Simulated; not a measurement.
# Cs3Te, r2SCAN: a self-consistent calculation at fixed positions

Program: an electronic-structure code (development build), plane waves with its own PAW datasets. The system is an isolated atom, molecule or cluster in a periodic box.

## Input

Lengths are in Å, energies in eV and positions fractional. Keys for the starting density, mixing and convergence are left out.

```yaml
crystal:
  lattice:
    - [16.591095, 0.0, 0.0]
    - [0.0, 14.455974, 0.0]
    - [0.0, 0.0, 15.776632]
  atoms:
    - { symbol: Cs, position: [0.498734966, 0.447540515, 0.49421256] }
    - { symbol: Cs, position: [0.320496197, 0.3678329, 0.662958302] }
    - { symbol: Cs, position: [0.679503803, 0.538115465, 0.337041698] }
    - { symbol: Te, position: [0.48477717, 0.6321671, 0.33818394] }
kpoints:
  mp_grid: { grid: [1, 1, 1], shift: [0.0, 0.0, 0.0] }
magnetization:
  spin_polarized: false
scf:
  occupations: { method: methfessel_paxton, width: 0.0113 }
  lower_state_search: "off"
hamiltonian:
  pseudopotentials: { kind: paw }
  xc: r2scan
total_charge: 1
basis:
  ecutwfc: 500
```

## Result

- Free energy: -24049.9483 eV per cell, -6012.4871 eV per atom (its zero depends on the PAW datasets)
- Energy extrapolated to zero smearing: -24049.9483 eV per cell
- Valence electrons: 42
- k-points at the start of the run: 1
- Spin: not polarised

Electrons near each atom are the smooth valence density's integral over a sphere (radii in Å: Cs 1.40, Te 1.40). The spheres may overlap, only waves up to 11 Å⁻¹ are summed, and the values aren't ionic charges.

| Atom | Electrons |
|---|---|
| Cs 1 | 6.67 |
| Cs 2 | 6.66 |
| Cs 3 | 6.68 |
| Te 4 | 14.02 |

Long-wave Fourier components of the smooth valence density, as its integral over the cell times exp(-iG·r), in electrons:

| h k l | d, Å | Re | Im |
|---|---|---|---|
| 1 0 0 | 16.591 | -31.6 | -1.50 |
| 0 0 1 | 15.777 | -25.2 | -14.4 |
| 0 1 0 | 14.456 | -31.8 | 5.56 |
| 1 0 1 | 11.433 | 30.4 | 14.7 |
| 1 0 -1 | 11.433 | 9.32 | -13.1 |
| 1 1 0 | 10.899 | 18.0 | -8.59 |
| 1 -1 0 | 10.899 | 29.2 | 6.51 |
| 0 1 1 | 10.658 | 35.8 | 9.75 |
| 0 1 -1 | 10.658 | 3.42 | -13.2 |
| 1 1 1 | 8.967 | -33.3 | -10.4 |
| 1 1 -1 | 8.967 | 8.18 | 17.0 |
| 1 -1 1 | 8.967 | -14.4 | -8.63 |
| 1 -1 -1 | 8.967 | -22.0 | 4.01 |
| 2 0 0 | 8.296 | 13.5 | 2.94 |

This state isn't known to be the ground state.
